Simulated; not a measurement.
# C4SiNSH9, r2SCAN: a self-consistent calculation at fixed positions

Program: an electronic-structure code (development build), plane waves with its own PAW datasets. The system is an isolated atom, molecule or cluster in a periodic box.

## Input

Lengths are in Å, energies in eV and positions fractional. Keys for the starting density, mixing and convergence are left out.

```yaml
crystal:
  lattice:
    - [14.385863, 0.0, 0.0]
    - [0.0, 17.315002, 0.0]
    - [0.0, 0.0, 15.870923]
  atoms:
    - { symbol: C, position: [0.496460517, 0.645548477, 0.379929122] }
    - { symbol: Si, position: [0.49566408, 0.579013985, 0.456199098] }
    - { symbol: C, position: [0.489491159, 0.517368687, 0.53327333] }
    - { symbol: "N", position: [0.561146491, 0.457960753, 0.542095619] }
    - { symbol: C, position: [0.575739236, 0.442347104, 0.629443068] }
    - { symbol: S, position: [0.521958532, 0.374852168, 0.494720391] }
    - { symbol: C, position: [0.418741285, 0.354535453, 0.5596385] }
    - { symbol: H, position: [0.447273702, 0.688339675, 0.379838228] }
    - { symbol: H, position: [0.553690696, 0.63704953, 0.340017973] }
    - { symbol: H, position: [0.434995074, 0.519559172, 0.579071069] }
    - { symbol: H, position: [0.624881783, 0.392931178, 0.64035428] }
    - { symbol: H, position: [0.61008666, 0.495255565, 0.658706407] }
    - { symbol: H, position: [0.515444575, 0.432201406, 0.659982027] }
    - { symbol: H, position: [0.375118217, 0.311660325, 0.529735585] }
    - { symbol: H, position: [0.439355811, 0.336411383, 0.618447706] }
    - { symbol: H, position: [0.381888953, 0.407279631, 0.562616025] }
kpoints:
  mp_grid: { grid: [1, 1, 1], shift: [0.0, 0.0, 0.0] }
magnetization:
  spin_polarized: true
scf:
  occupations: { method: gaussian, width: 0.052 }
hamiltonian:
  pseudopotentials: { kind: paw }
  xc: r2scan
total_charge: 1
basis:
  ecutwfc: 500
```

## Result

- Free energy: -3068.8342 eV per cell, -191.8021 eV per atom (its zero depends on the PAW datasets)
- Energy extrapolated to zero smearing: -3068.8342 eV per cell
- Valence electrons: 39
- k-points at the start of the run: 1
- Spin: collinear
- Total spin moment of the cell: about 1.0 μB

Electrons near each atom are the smooth valence density's integral over a sphere (radii in Å: C 1.06, Si 1.40, N 1.02, S 1.32, H 0.66). The spheres may overlap, only waves up to 11 Å⁻¹ are summed, and the values aren't ionic charges. The spin moments are the program's own, from other spheres that don't overlap.

| Atom | Electrons | Spin moment, μB |
|---|---|---|
| C 1 | 4.39 | 0.07 |
| Si 2 | 4.20 | -0.01 |
| C 3 | 4.49 | 0.09 |
| N 4 | 5.45 | 0.01 |
| C 5 | 4.81 | 0.00 |
| S 6 | 5.72 | 0.08 |
| C 7 | 4.61 | 0.00 |
| H 8 | 0.92 | 0.00 |
| H 9 | 0.89 | 0.00 |
| H 10 | 0.88 | 0.00 |
| H 11 | 0.83 | 0.00 |
| H 12 | 0.82 | 0.00 |
| H 13 | 1.00 | 0.00 |
| H 14 | 0.87 | 0.00 |
| H 15 | 0.96 | 0.00 |
| H 16 | 0.92 | 0.00 |

Long-wave Fourier components of the smooth valence density, as its integral over the cell times exp(-iG·r), in electrons:

| h k l | d, Å | Re | Im |
|---|---|---|---|
| 0 1 0 | 17.315 | -30.3 | -6.24 |
| 0 0 1 | 15.871 | -32.9 | 5.05 |
| 1 0 0 | 14.386 | -35.4 | 1.48 |
| 0 1 1 | 11.700 | 33.1 | 0.87 |
| 0 1 -1 | 11.700 | 18.1 | 11.6 |
| 1 1 0 | 11.065 | 27.2 | 2.53 |
| 1 -1 0 | 11.065 | 28.0 | -7.27 |
| 1 0 1 | 10.659 | 28.6 | -4.48 |
| 1 0 -1 | 10.659 | 31.3 | 3.25 |
| 1 1 1 | 9.077 | -28.0 | 0.67 |
| 1 1 -1 | 9.077 | -17.7 | -7.82 |
| 1 -1 1 | 9.077 | -15.6 | 11.0 |
| 1 -1 -1 | 9.077 | -32.3 | 2.06 |
| 0 2 0 | 8.658 | 11.5 | 9.08 |

This state isn't known to be the ground state.
